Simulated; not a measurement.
# AgO2Fe, a composed functional: a self-consistent calculation at fixed positions

Program: an electronic-structure code (development build), plane waves with its own PAW datasets. The cell is strained, with displaced atoms. It was generated, and needn't be a real material.

## Input

Lengths are in Å, energies in eV and positions fractional. Keys for the starting density, mixing and convergence are left out.

```yaml
crystal:
  lattice:
    - [3.055297, -0.008618, 0.004369]
    - [-1.535112, 2.6607, -0.007337]
    - [-1.521228, 0.877638, 6.19145]
  atoms:
    - { symbol: Ag, position: [0.973551, 0.982009, 0.011094] }
    - { symbol: O, position: [0.09335, 0.84465, 0.329407] }
    - { symbol: O, position: [0.848609, 0.094267, 0.651809] }
    - { symbol: Fe, position: [0.519584, 0.530228, 0.502215], spin: 4.0 }
kpoints:
  mp_grid: { grid: [7, 7, 3], shift: [0, 0, 0] }
magnetization:
  spin_polarized: true
scf:
  occupations: { method: fermi_dirac }
hamiltonian:
  pseudopotentials: { kind: paw }
  xc: { exchange: pbesol, correlation: pbesol, exx: { coeff: 0.26 } }
basis:
  ecutwfc: 420
```

## Result

- Free energy: -13126.6304 eV per cell, -3281.6576 eV per atom (its zero depends on the PAW datasets)
- Energy extrapolated to zero smearing: -13126.6304 eV per cell
- Valence electrons: 47
- k-points at the start of the run: 74
- Spin: collinear
- Total spin moment of the cell: about 5.0 μB

Electrons near each atom are the smooth valence density's integral over a sphere (radii in Å: Ag 1.40, O 0.95, Fe 1.40). The spheres may overlap, only waves up to 11 Å⁻¹ are summed, and the values aren't ionic charges. The spin moments are the program's own, from other spheres that don't overlap.

| Atom | Electrons | Spin moment, μB |
|---|---|---|
| Ag 1 | 18.15 | 0.02 |
| O 2 | 5.76 | 0.28 |
| O 3 | 5.75 | 0.30 |
| Fe 4 | 15.85 | 3.92 |

Long-wave Fourier components of the smooth valence density, as its integral over the cell times exp(-iG·r), in electrons:

| h k l | d, Å | Re | Im |
|---|---|---|---|
| 0 0 1 | 6.195 | -3.35 | -1.35 |
| 0 0 2 | 3.098 | 20.2 | -2.59 |
| 0 1 0 | 2.631 | 6.87 | 4.33 |
| 1 -1 -1 | 2.627 | 7.85 | 0.08 |
| 1 0 0 | 2.616 | 6.72 | 4.20 |
| 1 -1 0 | 2.556 | 21.2 | 1.27 |
| 0 1 1 | 2.551 | 22.6 | -1.11 |
| 1 0 -1 | 2.541 | 22.3 | 1.67 |
| 0 1 -1 | 2.310 | 12.2 | -0.79 |
| 1 -1 -2 | 2.301 | 12.7 | 3.63 |
| 1 0 1 | 2.297 | 12.4 | -2.00 |
| 1 -1 1 | 2.165 | -5.33 | -0.91 |
| 0 1 2 | 2.157 | -5.42 | -0.24 |
| 1 0 -2 | 2.153 | -6.27 | 3.23 |

This state isn't known to be the ground state.
